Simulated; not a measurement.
# Al6Cl4, BLYP: a self-consistent calculation at fixed positions

Program: an electronic-structure code (development build), plane waves with its own PAW datasets. The cell is a known structure type with other elements put in, then strained and with its atoms displaced. It was generated, and needn't be a real material.

## Input

Lengths are in Å, energies in eV and positions fractional. Keys for the starting density, mixing and convergence are left out.

```yaml
crystal:
  lattice:
    - [6.318293, 0.127658, 0.27253]
    - [0.127658, 6.417497, 0.18697]
    - [0.27253, 0.18697, 6.278494]
  atoms:
    - { symbol: Al, position: [0.998224, 0.50474, 0.501215] }
    - { symbol: Al, position: [0.002737, 0.501563, 0.998129] }
    - { symbol: Al, position: [0.504424, 0.00349, 0.494883] }
    - { symbol: Al, position: [0.995736, 0.997745, 0.495829] }
    - { symbol: Al, position: [0.506302, 0.995661, 0.004092] }
    - { symbol: Al, position: [0.496024, 0.499852, 0.995946] }
    - { symbol: Cl, position: [0.244955, 0.251225, 0.24778] }
    - { symbol: Cl, position: [0.265501, 0.754381, 0.749608] }
    - { symbol: Cl, position: [0.753496, 0.754013, 0.2457] }
    - { symbol: Cl, position: [0.74644, 0.247833, 0.751703] }
kpoints:
  mp_grid: { grid: [3, 3, 3], shift: [0.5, 0.5, 0.5] }
magnetization:
  spin_polarized: false
scf:
  occupations: { method: fermi_dirac }
  lower_state_search: "off"
hamiltonian:
  pseudopotentials: { kind: paw }
  xc: blyp
basis:
  ecutwfc: 420
```

## Result

- Free energy: -7580.2041 eV per cell, -758.0204 eV per atom (its zero depends on the PAW datasets)
- Energy extrapolated to zero smearing: -7580.1070 eV per cell
- Valence electrons: 46
- k-points at the start of the run: 14
- Spin: not polarised

Electrons near each atom are the smooth valence density's integral over a sphere (radii in Å: Al 1.40, Cl 1.28). The spheres may overlap, only waves up to 11 Å⁻¹ are summed, and the values aren't ionic charges.

| Atom | Electrons |
|---|---|
| Al 1 | 1.79 |
| Al 2 | 1.80 |
| Al 3 | 1.81 |
| Al 4 | 1.79 |
| Al 5 | 1.81 |
| Al 6 | 1.81 |
| Cl 7 | 6.29 |
| Cl 8 | 6.26 |
| Cl 9 | 6.27 |
| Cl 10 | 6.27 |

Long-wave Fourier components of the smooth valence density, as its integral over the cell times exp(-iG·r), in electrons:

| h k l | d, Å | Re | Im |
|---|---|---|---|
| 0 1 0 | 6.406 | 0.34 | 0.18 |
| 1 0 0 | 6.297 | -0.39 | 0.19 |
| 0 0 1 | 6.253 | 0.29 | -0.06 |
| 1 0 1 | 4.638 | -2.97 | -0.79 |
| 0 1 1 | 4.606 | -2.96 | -0.06 |
| 1 1 0 | 4.574 | -2.96 | -0.07 |
| 1 -1 0 | 4.411 | -2.81 | 0.61 |
| 0 1 -1 | 4.354 | -2.74 | 0.08 |
| 1 0 -1 | 4.261 | -2.63 | 0.82 |
| 1 1 1 | 3.885 | 0.36 | 18.4 |
| 1 -1 1 | 3.640 | 0.07 | -17.4 |
| 1 -1 -1 | 3.570 | 0.23 | 17.4 |
| 1 1 -1 | 3.525 | -0.62 | -17.2 |
| 0 2 0 | 3.203 | -11.5 | 0.31 |

This state isn't known to be the ground state.
